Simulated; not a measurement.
# Hf4Si4Pd4, PBE: a self-consistent calculation at fixed positions

Program: an electronic-structure code (development build), plane waves with its own PAW datasets. The cell is strained, with displaced atoms. It was generated, and needn't be a real material.

## Input

Lengths are in Å, energies in eV and positions fractional. Keys for the starting density, mixing and convergence are left out.

```yaml
crystal:
  lattice:
    - [6.618704, 0.193299, 0.172651]
    - [0.113979, 3.92452, 0.033848]
    - [0.198798, 0.066098, 7.458051]
  atoms:
    - { symbol: Hf, position: [0.042349, 0.220594, 0.148081] }
    - { symbol: Hf, position: [0.495771, 0.675784, 0.708638] }
    - { symbol: Hf, position: [0.560334, 0.252743, 0.322672] }
    - { symbol: Hf, position: [0.947446, 0.742964, 0.820305] }
    - { symbol: Si, position: [0.771253, 0.282818, 0.642763] }
    - { symbol: Si, position: [0.752574, 0.766867, 0.098173] }
    - { symbol: Si, position: [0.207545, 0.276609, 0.822115] }
    - { symbol: Si, position: [0.251757, 0.791546, 0.347156] }
    - { symbol: Pd, position: [0.125244, 0.245293, 0.576523] }
    - { symbol: Pd, position: [0.338873, 0.78817, 0.034399] }
    - { symbol: Pd, position: [0.693345, 0.294015, 0.948206] }
    - { symbol: Pd, position: [0.82615, 0.781256, 0.452317] }
kpoints:
  mp_grid: { grid: [3, 5, 3], shift: [0.0, 0.0, 0.5] }
magnetization:
  spin_polarized: false
scf:
  occupations: { method: fermi_dirac }
  lower_state_search: "off"
hamiltonian:
  pseudopotentials: { kind: paw }
  xc: pbe
basis:
  ecutwfc: 420
```

## Result

- Free energy: -93324.8168 eV per cell, -7777.0681 eV per atom (its zero depends on the PAW datasets)
- Energy extrapolated to zero smearing: -93324.7491 eV per cell
- Valence electrons: 192
- k-points at the start of the run: 23
- Spin: not polarised

Electrons near each atom are the smooth valence density's integral over a sphere (radii in Å: Hf 1.40, Si 1.40, Pd 1.40). The spheres may overlap, only waves up to 11 Å⁻¹ are summed, and the values aren't ionic charges.

| Atom | Electrons |
|---|---|
| Hf 1 | 24.09 |
| Hf 2 | 24.18 |
| Hf 3 | 23.93 |
| Hf 4 | 24.48 |
| Si 5 | 4.30 |
| Si 6 | 4.11 |
| Si 7 | 4.72 |
| Si 8 | 3.55 |
| Pd 9 | 17.85 |
| Pd 10 | 17.55 |
| Pd 11 | 17.96 |
| Pd 12 | 17.57 |

Long-wave Fourier components of the smooth valence density, as the integral over the cell of the density times exp(-iG·r), in electrons:

| h k l | d, Å | Re | Im |
|---|---|---|---|
| 0 0 1 | 7.450 | 9.46 | 9.65 |
| 1 0 0 | 6.604 | 5.61 | 14.0 |
| 1 0 1 | 5.074 | 5.48 | -2.70 |
| 1 0 -1 | 4.819 | 9.35 | -8.10 |
| 0 1 0 | 3.919 | -4.06 | -1.85 |
| 0 0 2 | 3.725 | -6.99 | 0.85 |
| 0 1 1 | 3.490 | -43.4 | -13.5 |
| 1 1 0 | 3.459 | 10.5 | -10.8 |
| 0 1 -1 | 3.447 | 45.1 | 16.4 |
| 1 0 2 | 3.319 | -24.5 | -12.6 |
| 2 0 0 | 3.302 | 34.7 | -9.23 |
| 1 -1 0 | 3.288 | 13.8 | 0.08 |
| 1 1 1 | 3.187 | 29.3 | -15.6 |
| 1 0 -2 | 3.175 | 44.4 | 10.5 |

This state isn't known to be the ground state.
